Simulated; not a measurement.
# HSnGaCa, a composed functional: a self-consistent calculation at fixed positions

Program: an electronic-structure code (development build), plane waves with its own PAW datasets. The cell matches entry 4124019 of the Crystallography Open Database, at 1.012 times its volume per atom.

## Input

Lengths are in Å, energies in eV and positions fractional. Keys for the starting density, mixing and convergence are left out.

```yaml
crystal:
  lattice:
    - [2.201467, 3.813049, 0.0]
    - [-2.201467, 3.813049, 0.0]
    - [0.0, 0.0, 4.987991]
  atoms:
    - { symbol: H, position: [0.6667, 0.6666, 0.964] }
    - { symbol: Sn, position: [0.3333, 0.3334, 0.4465] }
    - { symbol: Ga, position: [0.6667, 0.6666, 0.6164] }
    - { symbol: Ca, position: [0.0, 0.0, 0.0] }
kpoints:
  mp_grid: { grid: [5, 5, 4], shift: [0.0, 0.0, 0.5] }
magnetization:
  spin_polarized: false
scf:
  occupations: { method: fermi_dirac }
  lower_state_search: "off"
hamiltonian:
  pseudopotentials: { kind: paw }
  xc: { exchange: r2scan, correlation: pbe }
basis:
  ecutwfc: 500
```

## Result

- Free energy: -11667.5597 eV per cell, -2916.8899 eV per atom (its zero depends on the PAW datasets)
- Energy extrapolated to zero smearing: -11667.5592 eV per cell
- Valence electrons: 38
- k-points at the start of the run: 30
- Spin: not polarised

Electrons near each atom are the smooth valence density's integral over a sphere (radii in Å: H 0.66, Sn 1.40, Ga 1.40, Ca 1.40). The spheres may overlap, only waves up to 11 Å⁻¹ are summed, and the values aren't ionic charges.

| Atom | Electrons |
|---|---|
| H 1 | 0.66 |
| Sn 2 | 12.37 |
| Ga 3 | 12.19 |
| Ca 4 | 8.32 |

Long-wave Fourier components of the smooth valence density, as its integral over the cell times exp(-iG·r), in electrons:

| h k l | d, Å | Re | Im |
|---|---|---|---|
| 0 0 1 | 4.988 | -10.4 | 3.94 |
| 0 1 0 | 3.813 | -3.90 | 1.01 |
| 1 1 0 | 3.813 | -3.89 | -1.01 |
| 1 0 0 | 3.813 | -3.89 | 1.01 |
| 0 1 1 | 3.029 | 4.71 | -0.31 |
| 0 1 -1 | 3.029 | 20.3 | 3.17 |
| 1 1 1 | 3.029 | 20.3 | -3.17 |
| 1 1 -1 | 3.029 | 4.70 | 0.31 |
| 1 0 1 | 3.029 | 4.70 | -0.31 |
| 1 0 -1 | 3.029 | 20.3 | 3.17 |
| 0 0 2 | 2.494 | 11.5 | -3.67 |
| 1 2 0 | 2.201 | 17.9 | 0.00 |
| 1 -1 0 | 2.201 | 17.9 | 0.00 |
| 2 1 0 | 2.201 | 17.9 | 0.00 |

This state isn't known to be the ground state.
